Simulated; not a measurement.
# HgF, BLYP: a self-consistent calculation at fixed positions

Program: an electronic-structure code (development build), plane waves with its own PAW datasets. The system is an isolated atom, molecule or cluster in a periodic box.

## Input

Lengths are in Å, energies in eV and positions fractional. Keys for the starting density, mixing and convergence are left out.

```yaml
crystal:
  lattice:
    - [10.852992, 0.0, 0.0]
    - [0.0, 10.852992, 0.0]
    - [0.0, 0.0, 10.852992]
  atoms:
    - { symbol: Hg, position: [0.5, 0.5, 0.428581137], spin: 1.0 }
    - { symbol: F, position: [0.5, 0.5, 0.571418863] }
kpoints:
  mp_grid: { grid: [1, 1, 1], shift: [0.0, 0.0, 0.0] }
magnetization:
  spin_polarized: true
scf:
  occupations: { method: fermi_dirac }
hamiltonian:
  pseudopotentials: { kind: paw }
  xc: blyp
basis:
  ecutwfc: 420
```

## Result

- Free energy: -14644.8140 eV per cell, -7322.4070 eV per atom (its zero depends on the PAW datasets)
- Energy extrapolated to zero smearing: -14644.8107 eV per cell
- Valence electrons: 27
- k-points at the start of the run: 1
- Spin: collinear
- Total spin moment of the cell: about 1.0 μB

Electrons near each atom are the smooth valence density's integral over a sphere (radii in Å: Hg 1.40, F 0.96). The spheres may overlap, only waves up to 11 Å⁻¹ are summed, and the values aren't ionic charges. The spin moments are the program's own, from other spheres that don't overlap.

| Atom | Electrons | Spin moment, μB |
|---|---|---|
| Hg 1 | 19.92 | 0.11 |
| F 2 | 7.22 | 0.15 |

Long-wave Fourier components of the smooth valence density, as its integral over the cell times exp(-iG·r), in electrons:

| h k l | d, Å | Re | Im |
|---|---|---|---|
| 0 0 1 | 10.853 | -23.4 | -5.30 |
| 0 1 0 | 10.853 | -26.1 | 0.00 |
| 1 0 0 | 10.853 | -26.1 | 0.00 |
| 0 1 1 | 7.674 | 22.6 | 5.03 |
| 0 1 -1 | 7.674 | 22.6 | -5.03 |
| 1 0 1 | 7.674 | 22.6 | 5.03 |
| 1 0 -1 | 7.674 | 22.6 | -5.03 |
| 1 1 0 | 7.674 | 25.2 | 0.00 |
| 1 -1 0 | 7.674 | 25.2 | 0.00 |
| 1 1 1 | 6.266 | -21.8 | -4.79 |
| 1 1 -1 | 6.266 | -21.8 | 4.79 |
| 1 -1 1 | 6.266 | -21.8 | -4.79 |
| 1 -1 -1 | 6.266 | -21.8 | 4.79 |
| 0 0 2 | 5.426 | 14.4 | 8.14 |

This state isn't known to be the ground state.
